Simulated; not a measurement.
# Ag2P2Br6, PBE: a self-consistent calculation at fixed positions

Program: an electronic-structure code (development build), plane waves with its own PAW datasets. The cell is a known structure type with other elements put in, at an estimated volume. It was generated, and needn't be a real material.

## Input

Lengths are in Å, energies in eV and positions fractional. Keys for the starting density, mixing and convergence are left out.

```yaml
crystal:
  lattice:
    - [3.368088, 5.833697, 0.0]
    - [-3.368088, 5.833697, 0.0]
    - [-3.368088, 1.944562, 7.031284]
  atoms:
    - { symbol: Ag, position: [0.3291, 0.3418, 0.9873] }
    - { symbol: Ag, position: [0.67128, 0.65744, 0.01394] }
    - { symbol: P, position: [0.0567, 0.8866, 0.17] }
    - { symbol: P, position: [0.9424, 0.1152, 0.8271] }
    - { symbol: Br, position: [0.7651, 0.1362, 0.2603] }
    - { symbol: Br, position: [0.0987, 0.5048, 0.2603] }
    - { symbol: Br, position: [0.3965, 0.8384, 0.2603] }
    - { symbol: Br, position: [0.2303, 0.8648, 0.7413] }
    - { symbol: Br, position: [0.9049, 0.489, 0.7413] }
    - { symbol: Br, position: [0.6061, 0.1636, 0.7413] }
kpoints:
  mp_grid: { grid: [3, 4, 3], shift: [0.5, 0.0, 0.0] }
magnetization:
  spin_polarized: false
scf:
  occupations: { method: fermi_dirac }
  lower_state_search: "off"
hamiltonian:
  pseudopotentials: { kind: paw }
  xc: pbe
basis:
  ecutwfc: 420
```

## Result

- Free energy: -33389.3243 eV per cell, -3338.9324 eV per atom (its zero depends on the PAW datasets)
- Energy extrapolated to zero smearing: -33389.2839 eV per cell
- Valence electrons: 90
- k-points at the start of the run: 19
- Spin: not polarised

Electrons near each atom are the smooth valence density's integral over a sphere (radii in Å: Ag 1.40, P 1.39, Br 1.40). The spheres may overlap, only waves up to 11 Å⁻¹ are summed, and the values aren't ionic charges.

| Atom | Electrons |
|---|---|
| Ag 1 | 17.85 |
| Ag 2 | 17.84 |
| P 3 | 4.89 |
| P 4 | 5.01 |
| Br 5 | 6.17 |
| Br 6 | 6.17 |
| Br 7 | 6.17 |
| Br 8 | 6.19 |
| Br 9 | 6.19 |
| Br 10 | 6.19 |

Long-wave Fourier components of the smooth valence density, as its integral over the cell times exp(-iG·r), in electrons:

| h k l | d, Å | Re | Im |
|---|---|---|---|
| 0 0 1 | 7.031 | 36.4 | -0.10 |
| 0 1 1 | 5.623 | -7.61 | 0.03 |
| 1 0 0 | 5.623 | -7.62 | 0.02 |
| 1 1 0 | 5.623 | -7.62 | -0.02 |
| 0 1 0 | 5.105 | -10.9 | -0.33 |
| 1 0 -1 | 5.105 | -10.9 | -0.34 |
| 1 1 1 | 5.105 | -10.9 | 0.34 |
| 1 1 -1 | 3.912 | -12.8 | -0.29 |
| 0 1 2 | 3.912 | -12.8 | 0.30 |
| 1 0 1 | 3.912 | -12.8 | 0.29 |
| 0 0 2 | 3.516 | 3.48 | -0.03 |
| 0 1 -1 | 3.418 | -19.0 | -0.08 |
| 1 0 -2 | 3.418 | -19.0 | -0.09 |
| 1 1 2 | 3.418 | -19.0 | 0.09 |

This state isn't known to be the ground state.
